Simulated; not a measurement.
# Nb2MnBa3O8, r2SCAN +U: a self-consistent calculation at fixed positions

Program: an electronic-structure code (development build), plane waves with its own PAW datasets. The cell is a crystal's, with a point defect. It was generated, and needn't be a real material.

## Input

Lengths are in Å, energies in eV and positions fractional. Keys for the starting density, mixing and convergence are left out.

```yaml
crystal:
  lattice:
    - [2.875533, 5.049196, -0.003193]
    - [-2.781109, 4.994686, -0.025355]
    - [0.027238, -0.020257, 7.099147]
  atoms:
    - { symbol: Nb, position: [0.322403, 0.336409, 0.154468] }
    - { symbol: Nb, position: [0.665412, 0.664356, 0.844417] }
    - { symbol: Mn, position: [0.978753, 0.029163, 0.521008] }
    - { symbol: Ba, position: [0.989267, 0.040559, 0.031292] }
    - { symbol: Ba, position: [0.367501, 0.282361, 0.680726] }
    - { symbol: Ba, position: [0.659273, 0.657219, 0.338552] }
    - { symbol: O, position: [0.512051, 0.494472, 0.006164] }
    - { symbol: O, position: [0.997462, 0.480505, 0.972728] }
    - { symbol: O, position: [0.207606, 0.177396, 0.330837] }
    - { symbol: O, position: [0.629978, 0.202755, 0.31948] }
    - { symbol: O, position: [0.133277, 0.683737, 0.333521] }
    - { symbol: O, position: [0.353905, 0.816455, 0.675627] }
    - { symbol: O, position: [0.815606, 0.838285, 0.678012] }
    - { symbol: O, position: [0.821301, 0.310069, 0.677205] }
kpoints:
  mp_grid: { grid: [4, 4, 3], shift: [0.5, 0.0, 0.5] }
magnetization:
  spin_polarized: false
scf:
  occupations: { method: fermi_dirac }
  lower_state_search: "off"
hamiltonian:
  pseudopotentials: { kind: paw }
  xc: r2scan
  hubbard:
    projectors: all-electron-ortho-atomic
    sites:
      - { species: Mn, l: d, u_eff: 5.08 }
      - { species: Nb, l: d, u_eff: 0.76 }
basis:
  ecutwfc: 500
```

## Result

- Free energy: -35481.9462 eV per cell, -2534.4247 eV per atom (its zero depends on the PAW datasets)
- Energy extrapolated to zero smearing: -35481.8892 eV per cell
- Valence electrons: 119
- k-points at the start of the run: 24
- Spin: not polarised

Electrons near each atom are the smooth valence density's integral over a sphere (radii in Å: Nb 1.40, Mn 1.40, Ba 1.40, O 0.95). The spheres may overlap, only waves up to 11 Å⁻¹ are summed, and the values aren't ionic charges.

| Atom | Electrons |
|---|---|
| Nb 1 | 11.88 |
| Nb 2 | 11.91 |
| Mn 3 | 14.86 |
| Ba 4 | 7.46 |
| Ba 5 | 7.44 |
| Ba 6 | 7.40 |
| O 7 | 5.82 |
| O 8 | 5.86 |
| O 9 | 5.77 |
| O 10 | 5.75 |
| O 11 | 5.66 |
| O 12 | 5.73 |
| O 13 | 5.72 |
| O 14 | 5.80 |

Eigenvalues of the Hubbard occupation matrices (for one spin):

- Nb 1 4d: 0.28 0.28 0.31 0.35 0.47
- Nb 2 4d: 0.28 0.29 0.31 0.35 0.46
- Mn 3 3d: 0.09 0.17 0.53 0.97 0.98

Long-wave Fourier components of the smooth valence density, as its integral over the cell times exp(-iG·r), in electrons:

| h k l | d, Å | Re | Im |
|---|---|---|---|
| 0 0 1 | 7.099 | -5.29 | 1.81 |
| 1 1 0 | 5.021 | 6.86 | -1.99 |
| 1 0 0 | 4.969 | 4.57 | 3.17 |
| 0 1 0 | 4.888 | -1.85 | -6.18 |
| 1 1 -1 | 4.111 | -24.1 | -2.33 |
| 1 1 1 | 4.088 | 2.34 | -0.71 |
| 1 0 1 | 4.078 | -24.1 | -0.79 |
| 1 0 -1 | 4.063 | 4.77 | -1.57 |
| 0 1 -1 | 4.044 | -9.67 | -2.59 |
| 0 1 1 | 4.008 | -33.5 | 2.33 |
| 0 0 2 | 3.549 | -3.35 | -2.38 |
| 1 1 -2 | 2.906 | 7.19 | 3.72 |
| 2 1 0 | 2.905 | 15.5 | 5.34 |
| 1 0 2 | 2.894 | 9.11 | -0.53 |

A later search on this cell and these settings reached a state 4.9 meV per atom lower, so the state above isn't the ground state.
